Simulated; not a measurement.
# K4O6Pb4, BLYP: a self-consistent calculation at fixed positions

Program: an electronic-structure code (development build), plane waves with its own PAW datasets. The cell is disordered. It was generated, and needn't be a real material.

## Input

Lengths are in Å, energies in eV and positions fractional. Keys for the starting density, mixing and convergence are left out.

```yaml
crystal:
  lattice:
    - [6.953354, -0.443647, -0.529488]
    - [0.568222, 6.881941, -0.793141]
    - [-0.078887, -1.381888, 7.191531]
  atoms:
    - { symbol: K, position: [0.075592, 0.002142, 0.094113] }
    - { symbol: K, position: [0.704893, 0.100118, 0.454417] }
    - { symbol: K, position: [0.210007, 0.099057, 0.648999] }
    - { symbol: K, position: [0.786596, 0.643664, 0.698254] }
    - { symbol: O, position: [0.590961, 0.078908, 0.809401] }
    - { symbol: O, position: [0.445739, 0.75611, 0.527973] }
    - { symbol: O, position: [0.28663, 0.787025, 0.312849] }
    - { symbol: O, position: [0.416906, 0.159893, 0.012912] }
    - { symbol: O, position: [0.70771, 0.172366, 0.067863] }
    - { symbol: O, position: [0.203637, 0.387908, 0.318734] }
    - { symbol: Pb, position: [0.261403, 0.589432, 0.707529] }
    - { symbol: Pb, position: [0.53378, 0.460764, 0.266859] }
    - { symbol: Pb, position: [0.504431, 0.77254, 0.062693] }
    - { symbol: Pb, position: [0.965234, 0.644608, 0.288121] }
kpoints:
  mp_grid: { grid: [3, 3, 3], shift: [0.5, 0.0, 0.5] }
magnetization:
  spin_polarized: false
scf:
  occupations: { method: fermi_dirac, width: 0.0152 }
  lower_state_search: "off"
hamiltonian:
  pseudopotentials: { kind: paw }
  xc: blyp
basis:
  ecutwfc: 420
```

## Result

- Free energy: -57316.3601 eV per cell, -4094.0257 eV per atom (its zero depends on the PAW datasets)
- Energy extrapolated to zero smearing: -57316.3579 eV per cell
- Valence electrons: 128
- k-points at the start of the run: 14
- Spin: not polarised

Electrons near each atom are the smooth valence density's integral over a sphere (radii in Å: K 1.40, O 0.95, Pb 1.40). The spheres may overlap, only waves up to 11 Å⁻¹ are summed, and the values aren't ionic charges.

| Atom | Electrons |
|---|---|
| K 1 | 7.88 |
| K 2 | 7.84 |
| K 3 | 7.85 |
| K 4 | 7.88 |
| O 5 | 5.29 |
| O 6 | 5.43 |
| O 7 | 5.45 |
| O 8 | 5.35 |
| O 9 | 5.37 |
| O 10 | 5.44 |
| Pb 11 | 12.00 |
| Pb 12 | 11.96 |
| Pb 13 | 12.01 |
| Pb 14 | 11.95 |

Long-wave Fourier components of the smooth valence density, as the integral over the cell of the density times exp(-iG·r), in electrons:

| h k l | d, Å | Re | Im |
|---|---|---|---|
| 0 0 1 | 6.971 | -1.36 | -16.9 |
| 1 0 0 | 6.969 | -21.1 | -10.1 |
| 0 1 0 | 6.631 | -4.19 | 16.8 |
| 0 1 -1 | 5.735 | 11.7 | -13.4 |
| 1 0 -1 | 5.105 | -12.6 | 5.49 |
| 1 1 0 | 4.817 | 4.82 | 5.45 |
| 1 -1 0 | 4.791 | -7.16 | 3.24 |
| 1 0 1 | 4.768 | -4.38 | 3.31 |
| 1 1 -1 | 4.567 | -0.81 | 6.13 |
| 1 -1 1 | 4.302 | -4.96 | -6.49 |
| 0 1 1 | 4.216 | 13.8 | 2.60 |
| 1 -1 -1 | 3.669 | 7.71 | -0.88 |
| 0 1 -2 | 3.553 | 24.9 | -1.23 |
| 1 1 1 | 3.549 | 1.06 | -13.5 |

This state isn't known to be the ground state.
